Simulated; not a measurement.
# Na4Tl8P2, PBE: a self-consistent calculation at fixed positions

Program: an electronic-structure code (development build), plane waves with its own PAW datasets. The cell is a known structure type with other elements put in, then strained and with its atoms displaced. It was generated, and needn't be a real material.

## Input

Lengths are in Å, energies in eV and positions fractional. Keys for the starting density, mixing and convergence are left out.

```yaml
crystal:
  lattice:
    - [4.133071, -0.00429, 0.005358]
    - [-0.012617, 12.148892, -0.02466]
    - [-0.30458, -0.014472, 7.288315]
  atoms:
    - { symbol: Na, position: [0.506748, 0.178655, 0.384243] }
    - { symbol: Na, position: [0.456726, 0.680267, 0.115819] }
    - { symbol: Na, position: [0.486248, 0.816577, 0.602416] }
    - { symbol: Na, position: [0.521434, 0.321665, 0.906605] }
    - { symbol: Tl, position: [0.986918, 0.207158, 0.121698] }
    - { symbol: Tl, position: [0.03489, 0.695007, 0.362882] }
    - { symbol: Tl, position: [0.987523, 0.795001, 0.867474] }
    - { symbol: Tl, position: [0.010265, 0.307712, 0.636767] }
    - { symbol: P, position: [0.019135, 0.997305, 0.031755] }
    - { symbol: P, position: [0.035285, 0.489799, 0.489864] }
    - { symbol: Tl, position: [0.410624, 0.949914, 0.241529] }
    - { symbol: Tl, position: [0.550576, 0.462088, 0.250747] }
    - { symbol: Tl, position: [0.532097, 0.058942, 0.740421] }
    - { symbol: Tl, position: [0.429011, 0.547739, 0.749914] }
kpoints:
  mp_grid: { grid: [4, 2, 3], shift: [0.0, 0.0, 0.0] }
magnetization:
  spin_polarized: false
scf:
  occupations: { method: fermi_dirac }
  lower_state_search: "off"
hamiltonian:
  pseudopotentials: { kind: paw }
  xc: pbe
basis:
  ecutwfc: 420
```

## Result

- Free energy: -99006.5403 eV per cell, -7071.8957 eV per atom (its zero depends on the PAW datasets)
- Energy extrapolated to zero smearing: -99006.4514 eV per cell
- Valence electrons: 150
- k-points at the start of the run: 14
- Spin: not polarised

Electrons near each atom are the smooth valence density's integral over a sphere (radii in Å: Na 1.40, Tl 1.40, P 1.39). The spheres may overlap, only waves up to 11 Å⁻¹ are summed, and the values aren't ionic charges.

| Atom | Electrons |
|---|---|
| Na 1 | 8.41 |
| Na 2 | 8.51 |
| Na 3 | 8.42 |
| Na 4 | 8.46 |
| Tl 5 | 11.36 |
| Tl 6 | 11.37 |
| Tl 7 | 11.33 |
| Tl 8 | 11.40 |
| P 9 | 4.65 |
| P 10 | 4.63 |
| Tl 11 | 11.47 |
| Tl 12 | 11.34 |
| Tl 13 | 11.23 |
| Tl 14 | 11.32 |

Long-wave Fourier components of the smooth valence density, as its integral over the cell times exp(-iG·r), in electrons:

| h k l | d, Å | Re | Im |
|---|---|---|---|
| 0 1 0 | 12.149 | -2.56 | 0.05 |
| 0 0 1 | 7.289 | 1.11 | -2.09 |
| 0 1 -1 | 6.261 | 4.57 | -0.43 |
| 0 1 1 | 6.239 | 7.85 | -1.39 |
| 0 2 0 | 6.074 | -12.5 | -1.07 |
| 0 2 -1 | 4.676 | 7.23 | 2.21 |
| 0 2 1 | 4.657 | -11.1 | -1.00 |
| 1 0 0 | 4.130 | -20.9 | -7.48 |
| 0 3 0 | 4.050 | -0.44 | -1.01 |
| 1 -1 0 | 3.913 | -9.12 | -0.23 |
| 1 1 0 | 3.907 | 8.00 | 0.16 |
| 1 0 -1 | 3.657 | 3.19 | 1.71 |
| 0 0 2 | 3.644 | -24.7 | -2.75 |
| 0 3 -1 | 3.546 | 4.37 | 3.46 |

This state isn't known to be the ground state.
